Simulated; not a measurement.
# O6Ti2Sr2, r2SCAN: a self-consistent calculation at fixed positions

Program: an electronic-structure code (development build), plane waves with its own PAW datasets. The cell is a known structure type with other elements put in, at an estimated volume. It was generated, and needn't be a real material.

## Input

Lengths are in Å, energies in eV and positions fractional. Keys for the starting density, mixing and convergence are left out.

```yaml
crystal:
  lattice:
    - [3.97228, 0.0, 3.97228]
    - [0.0, 3.97228, 0.0]
    - [3.97228, 0.0, -3.97228]
  atoms:
    - { symbol: O, position: [0.25, 0.5, 0.25] }
    - { symbol: O, position: [0.75, 0.5, 0.75] }
    - { symbol: O, position: [0.25, 0.5, 0.75] }
    - { symbol: O, position: [0.75, 0.5, 0.25] }
    - { symbol: O, position: [0.0, 0.0, 0.5] }
    - { symbol: O, position: [0.5, 0.0, 0.0] }
    - { symbol: Ti, position: [0.0, 0.5, 0.5], spin: 1.0 }
    - { symbol: Ti, position: [0.5, 0.5, 0.0], spin: 1.0 }
    - { symbol: Sr, position: [0.0, 0.0, 0.0] }
    - { symbol: Sr, position: [0.5, 0.0, 0.5] }
kpoints:
  mp_grid: { grid: [3, 5, 3], shift: [0.0, 0.0, 0.0] }
magnetization:
  spin_polarized: true
scf:
  occupations: { method: fermi_dirac }
hamiltonian:
  pseudopotentials: { kind: paw }
  xc: r2scan
basis:
  ecutwfc: 500
```

## Result

- Free energy: -15549.2715 eV per cell, -1554.9272 eV per atom (its zero depends on the PAW datasets)
- Energy extrapolated to zero smearing: -15549.2715 eV per cell
- Valence electrons: 80
- k-points at the start of the run: 9
- Spin: collinear, with every site's spin moment under 0.01 μB

Electrons near each atom are the smooth valence density's integral over a sphere (radii in Å: O 0.95, Ti 1.40, Sr 1.40). The spheres may overlap, only waves up to 11 Å⁻¹ are summed, and the values aren't ionic charges.

| Atom | Electrons |
|---|---|
| O 1 | 5.74 |
| O 2 | 5.74 |
| O 3 | 5.74 |
| O 4 | 5.74 |
| O 5 | 5.74 |
| O 6 | 5.74 |
| Ti 7 | 11.72 |
| Ti 8 | 11.72 |
| Sr 9 | 8.01 |
| Sr 10 | 8.01 |

Long-wave Fourier components of the smooth valence density, as its integral over the cell times exp(-iG·r), in electrons:

| h k l | d, Å | Re | Im |
|---|---|---|---|
| 0 1 0 | 3.972 | -15.3 | 0.00 |
| 1 0 1 | 3.972 | -15.3 | 0.00 |
| 1 0 -1 | 3.972 | -15.3 | 0.00 |
| 0 0 2 | 2.809 | 13.3 | 0.00 |
| 1 1 1 | 2.809 | 13.3 | 0.00 |
| 1 1 -1 | 2.809 | 13.3 | 0.00 |
| 1 -1 1 | 2.809 | 13.3 | 0.00 |
| 1 -1 -1 | 2.809 | 13.3 | 0.00 |
| 2 0 0 | 2.809 | 13.3 | 0.00 |
| 0 1 2 | 2.293 | 16.8 | 0.00 |
| 0 1 -2 | 2.293 | 16.8 | 0.00 |
| 2 1 0 | 2.293 | 16.8 | 0.00 |
| 2 -1 0 | 2.293 | 16.8 | 0.00 |
| 0 2 0 | 1.986 | 32.0 | 0.00 |

This state isn't known to be the ground state.
